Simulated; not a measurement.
# C5NSiOH15, a composed functional: a self-consistent calculation at fixed positions

Program: an electronic-structure code (development build), plane waves with its own PAW datasets. The system is an isolated atom, molecule or cluster in a periodic box.

## Input

Lengths are in Å, energies in eV and positions fractional. Keys for the starting density, mixing and convergence are left out.

```yaml
crystal:
  lattice:
    - [12.742776, 0.0, 0.0]
    - [0.0, 16.110631, 0.0]
    - [0.0, 0.0, 13.197391]
  atoms:
    - { symbol: C, position: [0.575173183, 0.505006107, 0.487257379] }
    - { symbol: C, position: [0.535943709, 0.535829052, 0.574602161] }
    - { symbol: C, position: [0.445663268, 0.603456527, 0.537992381] }
    - { symbol: C, position: [0.48470691, 0.691573327, 0.514740248] }
    - { symbol: "N", position: [0.356445901, 0.600446776, 0.615849531] }
    - { symbol: Si, position: [0.502616371, 0.415815154, 0.438623241] }
    - { symbol: C, position: [0.534202627, 0.317655564, 0.493262138] }
    - { symbol: O, position: [0.618930708, 0.563790167, 0.401795115] }
    - { symbol: H, position: [0.658579198, 0.471754045, 0.512454109] }
    - { symbol: H, position: [0.588616117, 0.586034765, 0.612528459] }
    - { symbol: H, position: [0.500450633, 0.502695575, 0.627379774] }
    - { symbol: H, position: [0.4221338, 0.58196849, 0.459121465] }
    - { symbol: H, position: [0.551162678, 0.701361896, 0.57557812] }
    - { symbol: H, position: [0.522237387, 0.694772731, 0.447396153] }
    - { symbol: H, position: [0.428931525, 0.731054172, 0.533382428] }
    - { symbol: H, position: [0.34002694, 0.549566687, 0.624617167] }
    - { symbol: H, position: [0.400152338, 0.633770708, 0.671686096] }
    - { symbol: H, position: [0.394679158, 0.435286589, 0.458089454] }
    - { symbol: H, position: [0.52059727, 0.419742843, 0.328313904] }
    - { symbol: H, position: [0.504836758, 0.268945828, 0.451159321] }
    - { symbol: H, position: [0.628520284, 0.316439567, 0.492711852] }
    - { symbol: H, position: [0.504640117, 0.314797055, 0.563588273] }
    - { symbol: H, position: [0.65997306, 0.597228047, 0.428938143] }
kpoints:
  mp_grid: { grid: [1, 1, 1], shift: [0.0, 0.0, 0.0] }
magnetization:
  spin_polarized: false
scf:
  occupations: { method: fixed }
  lower_state_search: "off"
hamiltonian:
  pseudopotentials: { kind: paw }
  xc:
    exchange: { pbe: { weight: 1.0, kappa: 0.694, mu: 0.2549 } }
    correlation: lyp
basis:
  ecutwfc: 420
```

## Result

- Free energy: -3093.8315 eV per cell, -134.5144 eV per atom (its zero depends on the PAW datasets)
- Valence electrons: 50
- k-points at the start of the run: 1
- Spin: not polarised

Electrons near each atom are the smooth valence density's integral over a sphere (radii in Å: C 1.06, N 1.02, Si 1.40, O 0.95, H 0.66). The spheres may overlap, only waves up to 11 Å⁻¹ are summed, and the values aren't ionic charges.

| Atom | Electrons |
|---|---|
| C 1 | 4.60 |
| C 2 | 4.87 |
| C 3 | 4.45 |
| C 4 | 4.74 |
| N 5 | 5.50 |
| Si 6 | 4.58 |
| C 7 | 4.64 |
| O 8 | 5.96 |
| H 9 | 0.75 |
| H 10 | 0.81 |
| H 11 | 1.01 |
| H 12 | 0.85 |
| H 13 | 0.79 |
| H 14 | 0.98 |
| H 15 | 1.02 |
| H 16 | 1.33 |
| H 17 | 0.88 |
| H 18 | 0.78 |
| H 19 | 0.74 |
| H 20 | 0.94 |
| H 21 | 0.75 |
| H 22 | 0.99 |
| H 23 | 1.49 |

Long-wave Fourier components of the smooth valence density, as its integral over the cell times exp(-iG·r), in electrons:

| h k l | d, Å | Re | Im |
|---|---|---|---|
| 0 1 0 | 16.111 | -36.1 | 8.47 |
| 0 0 1 | 13.197 | -43.1 | 2.38 |
| 1 0 0 | 12.743 | -41.7 | 2.57 |
| 0 1 1 | 10.209 | 26.3 | -8.12 |
| 0 1 -1 | 10.209 | 34.9 | -5.29 |
| 1 1 0 | 9.994 | 32.7 | -8.76 |
| 1 -1 0 | 9.994 | 26.2 | 3.43 |
| 1 0 1 | 9.167 | 42.1 | -4.46 |
| 1 0 -1 | 9.167 | 30.4 | -1.27 |
| 0 2 0 | 8.055 | 10.2 | -12.9 |
| 1 1 1 | 7.968 | -29.2 | 11.6 |
| 1 1 -1 | 7.968 | -26.5 | 3.86 |
| 1 -1 1 | 7.968 | -30.7 | -4.23 |
| 1 -1 -1 | 7.968 | -14.2 | -0.16 |

This state isn't known to be the ground state.
